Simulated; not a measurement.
# Al8O12, r2SCAN: a self-consistent calculation at fixed positions

Program: an electronic-structure code (development build), plane waves with its own PAW datasets. The cell is a slab in vacuum. It was generated, and needn't be a real material.

## Input

Lengths are in Å, energies in eV and positions fractional. Keys for the starting density, mixing and convergence are left out.

```yaml
crystal:
  lattice:
    - [4.970204, 0.0, 0.0]
    - [2.676183, 4.591432, 0.0]
    - [0.0, 0.0, 24.74776737]
  atoms:
    - { symbol: Al, position: [0.45235, 0.8963, 0.43008488] }
    - { symbol: Al, position: [0.04404, 0.677222, 0.59005502] }
    - { symbol: Al, position: [0.737044, 0.324296, 0.39456145] }
    - { symbol: Al, position: [0.331568, 0.112862, 0.55384985] }
    - { symbol: Al, position: [0.022161, 0.695428, 0.47277637] }
    - { symbol: Al, position: [0.613456, 0.482873, 0.6446205] }
    - { symbol: Al, position: [0.159389, 0.52953, 0.34346533] }
    - { symbol: Al, position: [0.763759, 0.277409, 0.50978859] }
    - { symbol: O, position: [0.478917, 0.528563, 0.46124286] }
    - { symbol: O, position: [0.064229, 0.299627, 0.6211996] }
    - { symbol: O, position: [0.878618, 0.6477, 0.40814725] }
    - { symbol: O, position: [0.509473, 0.382472, 0.56635198] }
    - { symbol: O, position: [0.375675, 0.702557, 0.36241279] }
    - { symbol: O, position: [0.041859, 0.436475, 0.52100764] }
    - { symbol: O, position: [0.036882, 0.062902, 0.44788719] }
    - { symbol: O, position: [0.637585, 0.8221, 0.61091685] }
    - { symbol: O, position: [0.579793, 0.996602, 0.49471006] }
    - { symbol: O, position: [0.229246, 0.713605, 0.65653467] }
    - { symbol: O, position: [0.423591, 0.183205, 0.38601338] }
    - { symbol: O, position: [0.02631, 0.959579, 0.54156367] }
kpoints:
  mp_grid: { grid: [4, 4, 1], shift: [0.0, 0.0, 0.0] }
magnetization:
  spin_polarized: false
scf:
  occupations: { method: fermi_dirac, width: 0.0261 }
  lower_state_search: "off"
hamiltonian:
  pseudopotentials: { kind: paw }
  xc: r2scan
efield:
  axis: 3
  dipole_correction: true
basis:
  ecutwfc: 500
```

## Result

- Free energy: -11164.4910 eV per cell, -558.2245 eV per atom (its zero depends on the PAW datasets)
- Energy extrapolated to zero smearing: -11164.4774 eV per cell
- Valence electrons: 96
- k-points at the start of the run: 10
- Spin: not polarised

Electrons near each atom are the smooth valence density's integral over a sphere (radii in Å: Al 1.40, O 0.95). The spheres may overlap, only waves up to 11 Å⁻¹ are summed, and the values aren't ionic charges.

| Atom | Electrons |
|---|---|
| Al 1 | 3.70 |
| Al 2 | 3.16 |
| Al 3 | 2.44 |
| Al 4 | 3.44 |
| Al 5 | 3.42 |
| Al 6 | 2.79 |
| Al 7 | 2.64 |
| Al 8 | 4.34 |
| O 9 | 5.88 |
| O 10 | 5.60 |
| O 11 | 5.85 |
| O 12 | 5.84 |
| O 13 | 5.74 |
| O 14 | 5.95 |
| O 15 | 5.87 |
| O 16 | 5.70 |
| O 17 | 5.90 |
| O 18 | 5.71 |
| O 19 | 5.77 |
| O 20 | 5.92 |

Long-wave Fourier components of the smooth valence density, as its integral over the cell times exp(-iG·r), in electrons:

| h k l | d, Å | Re | Im |
|---|---|---|---|
| 0 0 1 | 24.748 | -79.6 | 1.50 |
| 0 0 2 | 12.374 | 41.2 | -1.27 |
| 0 0 3 | 8.249 | -3.74 | -0.77 |
| 0 0 4 | 6.187 | -14.7 | 2.74 |
| 0 0 5 | 4.950 | 12.3 | -2.38 |
| 0 1 0 | 4.591 | -3.96 | 4.47 |
| 0 1 1 | 4.514 | 1.69 | -1.64 |
| 0 1 -1 | 4.514 | 2.00 | -0.85 |
| 1 1 0 | 4.446 | 1.09 | 1.08 |
| 1 1 1 | 4.376 | 0.53 | -0.58 |
| 1 1 -1 | 4.376 | -0.97 | -1.88 |
| 0 1 2 | 4.305 | 1.40 | -4.75 |
| 0 1 -2 | 4.305 | 3.87 | -6.08 |
| 1 0 0 | 4.294 | -2.07 | -7.36 |

This state isn't known to be the ground state.
